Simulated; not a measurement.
# WFeBa2O6, PBEsol: a self-consistent calculation at fixed positions

Program: an electronic-structure code (development build), plane waves with its own PAW datasets. The cell is strained, with displaced atoms. It was generated, and needn't be a real material.

## Input

Lengths are in Å, energies in eV and positions fractional. Keys for the starting density, mixing and convergence are left out.

```yaml
crystal:
  lattice:
    - [-2.895832, 2.976655, 4.173122]
    - [2.751563, -3.074299, 4.140099]
    - [2.996051, 3.174519, -4.242281]
  atoms:
    - { symbol: W, position: [0.994317, 0.986385, 0.988903] }
    - { symbol: Fe, position: [0.494428, 0.506513, 0.996467] }
    - { symbol: Ba, position: [0.748935, 0.252863, 0.499931] }
    - { symbol: Ba, position: [0.245109, 0.765857, 0.506735] }
    - { symbol: O, position: [0.233041, 0.23347, 0.488075] }
    - { symbol: O, position: [0.244072, 0.750431, 0.994954] }
    - { symbol: O, position: [0.779372, 0.749417, 0.512537] }
    - { symbol: O, position: [0.743825, 0.229551, 0.986082] }
    - { symbol: O, position: [0.228593, 0.235266, 0.996062] }
    - { symbol: O, position: [0.754278, 0.76332, 0.994705] }
kpoints:
  mp_grid: { grid: [4, 4, 4], shift: [0.5, 0.0, 0.0] }
magnetization:
  spin_polarized: false
scf:
  occupations: { method: fermi_dirac }
  lower_state_search: "off"
hamiltonian:
  pseudopotentials: { kind: paw }
  xc: pbesol
basis:
  ecutwfc: 420
```

## Result

- Free energy: -29802.0183 eV per cell, -2980.2018 eV per atom (its zero depends on the PAW datasets)
- Energy extrapolated to zero smearing: -29801.9417 eV per cell
- Valence electrons: 86
- k-points at the start of the run: 32
- Spin: not polarised

Electrons near each atom are the smooth valence density's integral over a sphere (radii in Å: W 1.40, Fe 1.40, Ba 1.40, O 0.95). The spheres may overlap, only waves up to 11 Å⁻¹ are summed, and the values aren't ionic charges.

| Atom | Electrons |
|---|---|
| W 1 | 12.76 |
| Fe 2 | 15.40 |
| Ba 3 | 7.35 |
| Ba 4 | 7.36 |
| O 5 | 5.57 |
| O 6 | 5.62 |
| O 7 | 5.60 |
| O 8 | 5.60 |
| O 9 | 5.62 |
| O 10 | 5.64 |

Long-wave Fourier components of the smooth valence density, as its integral over the cell times exp(-iG·r), in electrons:

| h k l | d, Å | Re | Im |
|---|---|---|---|
| 0 1 -1 | 4.995 | -1.80 | 1.02 |
| 1 0 0 | 4.890 | -0.72 | -0.14 |
| 1 0 -1 | 4.802 | -3.33 | -0.47 |
| 0 1 0 | 4.649 | -0.77 | 1.42 |
| 0 0 1 | 4.268 | 22.1 | 2.16 |
| 1 1 -1 | 4.154 | 22.1 | 0.63 |
| 1 -1 0 | 4.129 | 21.9 | -0.51 |
| 1 -1 1 | 3.074 | 16.9 | 2.94 |
| 1 1 -2 | 3.040 | 16.7 | -1.04 |
| 2 0 -1 | 2.943 | 15.8 | -0.56 |
| 1 1 0 | 2.917 | 15.9 | 0.76 |
| 0 2 -1 | 2.914 | 15.7 | -0.54 |
| 1 -1 -1 | 2.871 | 15.4 | 2.10 |
| 0 1 -2 | 2.638 | -4.37 | 0.46 |

This state isn't known to be the ground state.
